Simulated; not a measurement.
# TeSc, PBE: a self-consistent calculation at fixed positions

Program: an electronic-structure code (development build), plane waves with its own PAW datasets. The cell is a known structure type with other elements put in, at an estimated volume, with no exact symmetry. It was generated, and needn't be a real material.

## Input

Lengths are in Å, energies in eV and positions fractional. Keys for the starting density, mixing and convergence are left out.

```yaml
crystal:
  lattice:
    - [-0.03476351, 2.81546575, 2.83762285]
    - [2.86714075, 0.02295938, 2.77989996]
    - [2.86792789, 2.75853001, 0.02217223]
  atoms:
    - { symbol: Te, position: [0.467368, 0.509966, 0.534279] }
    - { symbol: Sc, position: [0.979377, 0.110624, 0.972054] }
kpoints:
  mp_grid: { grid: [5, 6, 6], shift: [0.5, 0.0, 0.5] }
magnetization:
  spin_polarized: false
scf:
  occupations: { method: fermi_dirac }
  lower_state_search: "off"
hamiltonian:
  pseudopotentials: { kind: paw }
  xc: pbe
basis:
  ecutwfc: 420
```

## Result

- Free energy: -9117.1881 eV per cell, -4558.5940 eV per atom (its zero depends on the PAW datasets)
- Energy extrapolated to zero smearing: -9117.1638 eV per cell
- Valence electrons: 27
- k-points at the start of the run: 90
- Spin: not polarised

Electrons near each atom are the smooth valence density's integral over a sphere (radii in Å: Te 1.40, Sc 1.40). The spheres may overlap, only waves up to 11 Å⁻¹ are summed, and the values aren't ionic charges.

| Atom | Electrons |
|---|---|
| Te 1 | 14.46 |
| Sc 2 | 9.83 |

Long-wave Fourier components of the smooth valence density, as its integral over the cell times exp(-iG·r), in electrons:

| h k l | d, Å | Re | Im |
|---|---|---|---|
| 1 0 0 | 3.312 | -3.21 | -1.20 |
| 1 1 1 | 3.259 | -3.81 | -1.88 |
| 0 0 1 | 3.223 | -3.15 | 3.36 |
| 0 1 0 | 3.222 | -4.84 | -3.75 |
| 0 1 1 | 2.885 | 14.1 | -5.56 |
| 1 1 0 | 2.797 | 13.7 | -1.97 |
| 1 0 1 | 2.775 | 14.4 | 1.70 |
| 1 0 -1 | 2.020 | 9.66 | 2.29 |
| 1 -1 0 | 2.011 | 8.64 | 4.64 |
| 2 1 1 | 1.998 | 9.82 | -0.25 |
| 1 2 1 | 1.996 | 7.83 | -4.42 |
| 1 1 2 | 1.988 | 9.68 | -2.56 |
| 0 1 -1 | 1.942 | 8.20 | -2.12 |
| 1 -1 -1 | 1.745 | -1.65 | -0.28 |

This state isn't known to be the ground state.
